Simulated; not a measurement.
# F6Cs2Zr, r2SCAN: a self-consistent calculation at fixed positions

Program: an electronic-structure code (development build), plane waves with its own PAW datasets. The cell is a known structure type with other elements put in, at an estimated volume. It was generated, and needn't be a real material.

## Input

Lengths are in Å, energies in eV and positions fractional. Keys for the starting density, mixing and convergence are left out.

```yaml
crystal:
  lattice:
    - [6.302669, 0.0, 0.0]
    - [-3.151335, 5.458275, 0.0]
    - [0.0, 0.0, 4.931634]
  atoms:
    - { symbol: F, position: [0.167, 0.833, 0.206] }
    - { symbol: F, position: [0.167, 0.334, 0.206] }
    - { symbol: F, position: [0.666, 0.833, 0.206] }
    - { symbol: F, position: [0.833, 0.167, 0.794] }
    - { symbol: F, position: [0.334, 0.167, 0.794] }
    - { symbol: F, position: [0.833, 0.666, 0.794] }
    - { symbol: Cs, position: [0.3333, 0.6667, 0.691] }
    - { symbol: Cs, position: [0.6667, 0.3333, 0.309] }
    - { symbol: Zr, position: [0.0, 0.0, 0.0] }
kpoints:
  mp_grid: { grid: [4, 4, 4], shift: [0.0, 0.0, 0.5] }
magnetization:
  spin_polarized: false
scf:
  occupations: { method: gaussian, width: 0.186 }
  lower_state_search: "off"
hamiltonian:
  pseudopotentials: { kind: paw }
  xc: r2scan
basis:
  ecutwfc: 500
```

## Result

- Free energy: -20440.6881 eV per cell, -2271.1876 eV per atom (its zero depends on the PAW datasets)
- Energy extrapolated to zero smearing: -20440.6881 eV per cell
- Valence electrons: 72
- k-points at the start of the run: 20
- Spin: not polarised

Electrons near each atom are the smooth valence density's integral over a sphere (radii in Å: F 0.96, Cs 1.40, Zr 1.40). The spheres may overlap, only waves up to 11 Å⁻¹ are summed, and the values aren't ionic charges.

| Atom | Electrons |
|---|---|
| F 1 | 6.73 |
| F 2 | 6.73 |
| F 3 | 6.73 |
| F 4 | 6.73 |
| F 5 | 6.73 |
| F 6 | 6.73 |
| Cs 7 | 6.71 |
| Cs 8 | 6.71 |
| Zr 9 | 10.06 |

Long-wave Fourier components of the smooth valence density, as its integral over the cell times exp(-iG·r), in electrons:

| h k l | d, Å | Re | Im |
|---|---|---|---|
| 0 1 0 | 5.458 | 9.23 | 0.00 |
| 1 0 0 | 5.458 | 9.23 | 0.00 |
| 1 -1 0 | 5.458 | 9.22 | 0.00 |
| 0 0 1 | 4.932 | 15.0 | 0.00 |
| 0 1 1 | 3.659 | 13.4 | 0.00 |
| 0 1 -1 | 3.659 | 6.74 | 0.00 |
| 1 0 1 | 3.659 | 6.74 | 0.00 |
| 1 0 -1 | 3.659 | 13.4 | 0.00 |
| 1 -1 1 | 3.659 | 13.4 | 0.00 |
| 1 -1 -1 | 3.659 | 6.74 | 0.00 |
| 1 1 0 | 3.151 | 1.23 | 0.00 |
| 1 -2 0 | 3.151 | 1.23 | 0.00 |
| 2 -1 0 | 3.151 | 1.23 | 0.00 |
| 0 2 0 | 2.729 | -13.0 | 0.00 |

This state isn't known to be the ground state.
